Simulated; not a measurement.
# Ag2La2Sb4, PBE: a self-consistent calculation at fixed positions

Program: an electronic-structure code (development build), plane waves with its own PAW datasets. The cell is strained, with displaced atoms. It was generated, and needn't be a real material.

## Input

Lengths are in Å, energies in eV and positions fractional. Keys for the starting density, mixing and convergence are left out.

```yaml
crystal:
  lattice:
    - [4.452988, -0.00361, 0.010492]
    - [-0.00361, 4.429638, -0.005004]
    - [0.025964, -0.012383, 10.951487]
  atoms:
    - { symbol: Ag, position: [0.765121, 0.25573, 0.98187] }
    - { symbol: Ag, position: [0.240267, 0.741644, 0.001172] }
    - { symbol: La, position: [0.23548, 0.231179, 0.78751] }
    - { symbol: La, position: [0.745928, 0.763136, 0.23008] }
    - { symbol: Sb, position: [0.243685, 0.23223, 0.326657] }
    - { symbol: Sb, position: [0.731194, 0.760735, 0.679847] }
    - { symbol: Sb, position: [0.717061, 0.226385, 0.496709] }
    - { symbol: Sb, position: [0.229082, 0.747264, 0.509905] }
kpoints:
  mp_grid: { grid: [4, 4, 2], shift: [0.5, 0.0, 0.0] }
magnetization:
  spin_polarized: false
scf:
  occupations: { method: fermi_dirac }
  lower_state_search: "off"
hamiltonian:
  pseudopotentials: { kind: paw }
  xc: pbe
basis:
  ecutwfc: 420
```

## Result

- Free energy: -53619.2896 eV per cell, -6702.4112 eV per atom (its zero depends on the PAW datasets)
- Energy extrapolated to zero smearing: -53619.2080 eV per cell
- Valence electrons: 120
- k-points at the start of the run: 16
- Spin: not polarised

Electrons near each atom are the smooth valence density's integral over a sphere (radii in Å: Ag 1.40, La 1.40, Sb 1.40). The spheres may overlap, only waves up to 11 Å⁻¹ are summed, and the values aren't ionic charges.

| Atom | Electrons |
|---|---|
| Ag 1 | 17.99 |
| Ag 2 | 17.98 |
| La 3 | 8.21 |
| La 4 | 8.19 |
| Sb 5 | 13.26 |
| Sb 6 | 13.24 |
| Sb 7 | 13.19 |
| Sb 8 | 13.17 |

Long-wave Fourier components of the smooth valence density, as its integral over the cell times exp(-iG·r), in electrons:

| h k l | d, Å | Re | Im |
|---|---|---|---|
| 0 0 1 | 10.951 | -0.99 | 2.61 |
| 0 0 2 | 5.476 | 28.1 | 4.74 |
| 1 0 0 | 4.453 | 1.12 | -0.24 |
| 0 1 0 | 4.430 | 3.52 | 0.18 |
| 1 0 1 | 4.132 | -5.11 | -0.85 |
| 1 0 -1 | 4.118 | 12.4 | 0.34 |
| 0 1 -1 | 4.110 | 3.50 | 0.03 |
| 0 1 1 | 4.103 | -10.3 | -0.62 |
| 0 0 3 | 3.651 | 22.3 | 5.43 |
| 1 0 2 | 3.463 | 15.7 | 0.06 |
| 0 1 -2 | 3.448 | -25.9 | -1.20 |
| 1 0 -2 | 3.447 | -12.4 | -2.93 |
| 0 1 2 | 3.440 | 22.0 | -0.11 |
| 1 -1 0 | 3.143 | -17.6 | 0.46 |

This state isn't known to be the ground state.
